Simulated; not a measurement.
# Yb2N4H8, PBE: a self-consistent calculation at fixed positions

Program: an electronic-structure code (development build), plane waves with its own PAW datasets. The cell matches entry 4347867 of the Crystallography Open Database, at 1.026 times its volume per atom.

## Input

Lengths are in Å, energies in eV and positions fractional. Keys for the starting density, mixing and convergence are left out.

```yaml
crystal:
  lattice:
    - [0.0, 5.239841, 0.0]
    - [5.239841, 0.0, 0.0]
    - [2.619921, 2.619921, -5.2504]
  atoms:
    - { symbol: Yb, position: [0.0, 0.0, 0.0] }
    - { symbol: Yb, position: [0.75, 0.25, 0.5] }
    - { symbol: "N", position: [0.2481, 0.2481, 0.5038] }
    - { symbol: "N", position: [0.9981, 0.4981, 0.0038] }
    - { symbol: "N", position: [0.5019, 0.0019, 0.9962] }
    - { symbol: "N", position: [0.7519, 0.7519, 0.4962] }
    - { symbol: H, position: [0.3079, 0.46489, 0.3842] }
    - { symbol: H, position: [0.21489, 0.5579, 0.8842] }
    - { symbol: H, position: [0.3079, 0.15091, 0.3842] }
    - { symbol: H, position: [0.90091, 0.5579, 0.8842] }
    - { symbol: H, position: [0.4421, 0.09909, 0.1158] }
    - { symbol: H, position: [0.53511, 0.6921, 0.6158] }
    - { symbol: H, position: [0.4421, 0.78511, 0.1158] }
    - { symbol: H, position: [0.84909, 0.6921, 0.6158] }
kpoints:
  mp_grid: { grid: [4, 4, 4], shift: [0.0, 0.0, 0.5] }
magnetization:
  spin_polarized: false
scf:
  occupations: { method: fermi_dirac }
  lower_state_search: "off"
hamiltonian:
  pseudopotentials: { kind: paw }
  xc: pbe
basis:
  ecutwfc: 420
```

## Result

- Free energy: -29260.4579 eV per cell, -2090.0327 eV per atom (its zero depends on the PAW datasets)
- Energy extrapolated to zero smearing: -29260.3890 eV per cell
- Valence electrons: 76
- k-points at the start of the run: 11
- Spin: not polarised

Electrons near each atom are the smooth valence density's integral over a sphere (radii in Å: Yb 1.40, N 1.02, H 0.66). The spheres may overlap, only waves up to 11 Å⁻¹ are summed, and the values aren't ionic charges.

| Atom | Electrons |
|---|---|
| Yb 1 | 22.03 |
| Yb 2 | 22.03 |
| N 3 | 5.21 |
| N 4 | 5.21 |
| N 5 | 5.21 |
| N 6 | 5.21 |
| H 7 | 0.94 |
| H 8 | 0.94 |
| H 9 | 0.94 |
| H 10 | 0.94 |
| H 11 | 0.94 |
| H 12 | 0.94 |
| H 13 | 0.94 |
| H 14 | 0.94 |

Long-wave Fourier components of the smooth valence density, as its integral over the cell times exp(-iG·r), in electrons:

| h k l | d, Å | Re | Im |
|---|---|---|---|
| 0 1 1 | 4.689 | 18.8 | 18.8 |
| 1 0 1 | 4.689 | 18.8 | -18.8 |
| 0 1 0 | 4.689 | 18.8 | -18.8 |
| 1 0 0 | 4.689 | 18.8 | 18.8 |
| 1 1 0 | 3.027 | 17.1 | 0.00 |
| 1 1 2 | 3.027 | 17.1 | 0.00 |
| 1 -1 1 | 3.027 | 17.1 | 0.00 |
| 1 -1 -1 | 3.027 | 17.1 | 0.00 |
| 0 1 2 | 2.911 | 17.3 | -17.3 |
| 0 1 -1 | 2.911 | 17.3 | 17.3 |
| 1 0 2 | 2.911 | 17.3 | 17.3 |
| 1 0 -1 | 2.911 | 17.3 | -17.3 |
| 0 0 2 | 2.625 | 43.4 | 0.00 |
| 0 2 1 | 2.620 | 44.1 | 0.00 |

This state isn't known to be the ground state.
